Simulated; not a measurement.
# HSiGaCa, r2SCAN: a self-consistent calculation at fixed positions

Program: an electronic-structure code (development build), plane waves with its own PAW datasets. The cell is strained, with displaced atoms. It was generated, and needn't be a real material.

## Input

Lengths are in Å, energies in eV and positions fractional. Keys for the starting density, mixing and convergence are left out.

```yaml
crystal:
  lattice:
    - [4.10087, 0.029755, -0.000537]
    - [-2.024666, 3.583827, -0.019182]
    - [-0.000625, -0.026147, 4.859221]
  atoms:
    - { symbol: H, position: [0.618159, 0.36035, 0.952356] }
    - { symbol: Si, position: [0.316588, 0.639726, 0.444742] }
    - { symbol: Ga, position: [0.691557, 0.326832, 0.528512] }
    - { symbol: Ca, position: [0.03653, 0.02163, 0.992675] }
kpoints:
  mp_grid: { grid: [5, 5, 4], shift: [0.5, 0.5, 0.5] }
magnetization:
  spin_polarized: false
scf:
  occupations: { method: fermi_dirac }
  lower_state_search: "off"
hamiltonian:
  pseudopotentials: { kind: paw }
  xc: r2scan
basis:
  ecutwfc: 500
```

## Result

- Free energy: -6268.3807 eV per cell, -1567.0952 eV per atom (its zero depends on the PAW datasets)
- Energy extrapolated to zero smearing: -6268.3798 eV per cell
- Valence electrons: 28
- k-points at the start of the run: 50
- Spin: not polarised

Electrons near each atom are the smooth valence density's integral over a sphere (radii in Å: H 0.66, Si 1.40, Ga 1.40, Ca 1.40). The spheres may overlap, only waves up to 11 Å⁻¹ are summed, and the values aren't ionic charges.

| Atom | Electrons |
|---|---|
| H 1 | 0.65 |
| Si 2 | 3.40 |
| Ga 3 | 12.22 |
| Ca 4 | 8.40 |

Long-wave Fourier components of the smooth valence density, as its integral over the cell times exp(-iG·r), in electrons:

| h k l | d, Å | Re | Im |
|---|---|---|---|
| 0 0 1 | 4.859 | -4.80 | 1.71 |
| 0 1 0 | 3.598 | 0.03 | -8.99 |
| 1 0 0 | 3.585 | 1.28 | 6.77 |
| 1 -1 0 | 3.541 | -1.03 | -7.34 |
| 0 1 -1 | 2.907 | 7.72 | 6.19 |
| 1 0 -1 | 2.892 | 10.1 | -7.76 |
| 1 0 1 | 2.877 | 6.32 | -8.45 |
| 0 1 1 | 2.877 | 11.4 | 5.39 |
| 1 -1 1 | 2.869 | 13.2 | 3.91 |
| 1 -1 -1 | 2.855 | 9.70 | 5.20 |
| 0 0 2 | 2.429 | 12.9 | -1.79 |
| 1 1 0 | 2.084 | 11.1 | -2.08 |
| 1 -2 0 | 2.058 | 11.0 | -1.22 |
| 2 -1 0 | 2.050 | 10.5 | -3.25 |

This state isn't known to be the ground state.
